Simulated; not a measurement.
# Si4Cu4Ho2, a composed functional: a self-consistent calculation at fixed positions

Program: an electronic-structure code (development build), plane waves with its own PAW datasets. The cell is a crystal's, with a point defect. It was generated, and needn't be a real material.

## Input

Lengths are in Å, energies in eV and positions fractional. Keys for the starting density, mixing and convergence are left out.

```yaml
crystal:
  lattice:
    - [-2.015323, 6.157189, 4.693999]
    - [4.026624, -0.032981, 0.039867]
    - [1.949361, 2.042504, -4.709238]
  atoms:
    - { symbol: Si, position: [0.381297, 0.28157, 0.899555] }
    - { symbol: Cu, position: [0.870909, 0.272781, 0.349641] }
    - { symbol: Cu, position: [0.123043, 0.755877, 0.652292] }
    - { symbol: Cu, position: [0.625932, 0.792092, 0.11371] }
    - { symbol: Si, position: [0.203667, 0.393366, 0.442772] }
    - { symbol: Si, position: [0.684795, 0.403537, 0.877374] }
    - { symbol: Cu, position: [0.297309, 0.622752, 0.040761] }
    - { symbol: Si, position: [0.805877, 0.64643, 0.55553] }
    - { symbol: Ho, position: [0.012781, 0.011615, 0.040049] }
    - { symbol: Ho, position: [0.47331, 0.979468, 0.473711] }
kpoints:
  mp_grid: { grid: [3, 5, 4], shift: [0.5, 0.5, 0.5] }
magnetization:
  spin_polarized: false
scf:
  occupations: { method: fermi_dirac }
  lower_state_search: "off"
hamiltonian:
  pseudopotentials: { kind: paw }
  xc: { exchange: { b88: 0.53, slater: 0.47 }, correlation: pbe }
basis:
  ecutwfc: 420
```

## Result

- Free energy: -51192.6185 eV per cell, -5119.2619 eV per atom (its zero depends on the PAW datasets)
- Energy extrapolated to zero smearing: -51191.9382 eV per cell
- Valence electrons: 134
- k-points at the start of the run: 30
- Spin: not polarised

Electrons near each atom are the smooth valence density's integral over a sphere (radii in Å: Si 1.40, Cu 1.40, Ho 1.40). The spheres may overlap, only waves up to 11 Å⁻¹ are summed, and the values aren't ionic charges.

| Atom | Electrons |
|---|---|
| Si 1 | 3.72 |
| Cu 2 | 18.72 |
| Cu 3 | 18.96 |
| Cu 4 | 18.75 |
| Si 5 | 3.58 |
| Si 6 | 3.75 |
| Cu 7 | 19.24 |
| Si 8 | 3.71 |
| Ho 9 | 18.97 |
| Ho 10 | 19.05 |

Long-wave Fourier components of the smooth valence density, as its integral over the cell times exp(-iG·r), in electrons:

| h k l | d, Å | Re | Im |
|---|---|---|---|
| 1 0 0 | 7.512 | 5.97 | -7.99 |
| 0 0 1 | 5.004 | 8.34 | -19.4 |
| 1 0 -1 | 4.725 | -18.1 | -11.5 |
| 1 0 1 | 3.766 | 21.1 | 1.42 |
| 2 0 0 | 3.756 | 12.2 | -3.74 |
| 0 1 0 | 3.730 | 17.6 | 25.0 |
| 1 -1 -1 | 3.677 | 9.90 | 25.8 |
| 1 -1 0 | 3.584 | -20.0 | 21.8 |
| 0 1 1 | 3.517 | -17.9 | 12.0 |
| 2 0 -1 | 3.428 | -26.9 | -8.00 |
| 1 1 0 | 3.142 | 18.7 | -7.09 |
| 2 -1 -1 | 3.123 | 21.3 | -1.98 |
| 2 -1 0 | 2.896 | -0.14 | -2.98 |
| 1 1 1 | 2.849 | -2.79 | 9.46 |

This state isn't known to be the ground state.
